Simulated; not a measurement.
# O2SLa2, PBE: a self-consistent calculation at fixed positions

Program: an electronic-structure code (development build), plane waves with its own PAW datasets. The cell is a known structure type with other elements put in, then strained and with its atoms displaced. It was generated, and needn't be a real material.

## Input

Lengths are in Å, energies in eV and positions fractional. Keys for the starting density, mixing and convergence are left out.

```yaml
crystal:
  lattice:
    - [3.987396, -0.000643, -0.021075]
    - [-1.994255, 3.501368, 0.004244]
    - [-0.036961, -0.012745, 7.133342]
  atoms:
    - { symbol: O, position: [0.335523, 0.67582, 0.622775] }
    - { symbol: O, position: [0.671839, 0.33254, 0.385649] }
    - { symbol: S, position: [0.004417, 0.003175, 0.999266] }
    - { symbol: La, position: [0.329235, 0.669034, 0.289108] }
    - { symbol: La, position: [0.657857, 0.318975, 0.706779] }
kpoints:
  mp_grid: { grid: [5, 5, 3], shift: [0.5, 0.0, 0.5] }
magnetization:
  spin_polarized: false
scf:
  occupations: { method: fermi_dirac, width: 0.134 }
  lower_state_search: "off"
hamiltonian:
  pseudopotentials: { kind: paw }
  xc: pbe
basis:
  ecutwfc: 420
```

## Result

- Free energy: -14547.8002 eV per cell, -2909.5600 eV per atom (its zero depends on the PAW datasets)
- Energy extrapolated to zero smearing: -14547.8002 eV per cell
- Valence electrons: 40
- k-points at the start of the run: 38
- Spin: not polarised

Electrons near each atom are the smooth valence density's integral over a sphere (radii in Å: O 0.95, S 1.32, La 1.40). The spheres may overlap, only waves up to 11 Å⁻¹ are summed, and the values aren't ionic charges.

| Atom | Electrons |
|---|---|
| O 1 | 5.70 |
| O 2 | 5.71 |
| S 3 | 5.34 |
| La 4 | 8.25 |
| La 5 | 8.30 |

Long-wave Fourier components of the smooth valence density, as the integral over the cell of the density times exp(-iG·r), in electrons:

| h k l | d, Å | Re | Im |
|---|---|---|---|
| 0 0 1 | 7.133 | -7.67 | 0.21 |
| 0 0 2 | 3.567 | -4.73 | -0.26 |
| 0 1 0 | 3.501 | -6.02 | -0.12 |
| 1 -1 0 | 3.465 | -7.40 | -0.07 |
| 1 0 0 | 3.464 | -6.78 | -0.18 |
| 0 1 -1 | 3.147 | 5.38 | -0.23 |
| 0 1 1 | 3.138 | 9.13 | 0.49 |
| 1 0 -1 | 3.130 | 9.16 | 0.14 |
| 1 -1 -1 | 3.126 | 6.11 | 0.30 |
| 1 -1 1 | 3.108 | 9.45 | 0.15 |
| 1 0 1 | 3.103 | 5.83 | -0.84 |
| 0 1 -2 | 2.503 | -0.72 | -0.17 |
| 1 0 -2 | 2.499 | 8.39 | 0.13 |
| 1 -1 -2 | 2.494 | -0.23 | -0.52 |

This state isn't known to be the ground state.
